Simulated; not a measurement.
# InLi2Au, r2SCAN: a self-consistent calculation at fixed positions

Program: an electronic-structure code (development build), plane waves with its own PAW datasets. The cell is strained, with displaced atoms. It was generated, and needn't be a real material.

## Input

Lengths are in Å, energies in eV and positions fractional. Keys for the starting density, mixing and convergence are left out.

```yaml
crystal:
  lattice:
    - [-0.040873, 3.105247, 2.999864]
    - [3.249723, -0.122114, 3.081106]
    - [3.336967, 3.273734, -0.209359]
  atoms:
    - { symbol: In, position: [0.001391, 0.999422, 0.977117] }
    - { symbol: Li, position: [0.23253, 0.268713, 0.27768] }
    - { symbol: Au, position: [0.765375, 0.740151, 0.748254] }
    - { symbol: Li, position: [0.498963, 0.514108, 0.492081] }
kpoints:
  mp_grid: { grid: [5, 5, 5], shift: [0.5, 0.0, 0.5] }
magnetization:
  spin_polarized: false
scf:
  occupations: { method: fermi_dirac, width: 0.094 }
  lower_state_search: "off"
hamiltonian:
  pseudopotentials: { kind: paw }
  xc: r2scan
basis:
  ecutwfc: 500
```

## Result

- Free energy: -19187.5180 eV per cell, -4796.8795 eV per atom (its zero depends on the PAW datasets)
- Energy extrapolated to zero smearing: -19187.5059 eV per cell
- Valence electrons: 38
- k-points at the start of the run: 63
- Spin: not polarised

Electrons near each atom are the smooth valence density's integral over a sphere (radii in Å: In 1.40, Li 1.40, Au 1.40). The spheres may overlap, only waves up to 11 Å⁻¹ are summed, and the values aren't ionic charges.

| Atom | Electrons |
|---|---|
| In 1 | 11.59 |
| Li 2 | 2.71 |
| Au 3 | 17.95 |
| Li 4 | 2.76 |

Long-wave Fourier components of the smooth valence density, as its integral over the cell times exp(-iG·r), in electrons:

| h k l | d, Å | Re | Im |
|---|---|---|---|
| 0 0 1 | 3.916 | 6.45 | 13.3 |
| 0 1 0 | 3.779 | 5.80 | 12.0 |
| 1 0 0 | 3.647 | 8.27 | 11.4 |
| 1 1 1 | 3.584 | 6.61 | -10.2 |
| 0 1 1 | 3.312 | -4.47 | 0.75 |
| 1 0 1 | 3.240 | -4.44 | 2.39 |
| 1 1 0 | 3.134 | -4.30 | 0.25 |
| 0 1 -1 | 2.362 | 18.0 | -0.49 |
| 1 1 2 | 2.329 | 17.4 | 0.95 |
| 1 0 -1 | 2.322 | 17.5 | -1.43 |
| 1 -1 0 | 2.303 | 17.4 | -0.93 |
| 1 2 1 | 2.233 | 16.8 | 0.43 |
| 2 1 1 | 2.157 | 16.1 | -0.42 |
| 0 1 2 | 2.030 | 4.40 | -4.41 |

This state isn't known to be the ground state.
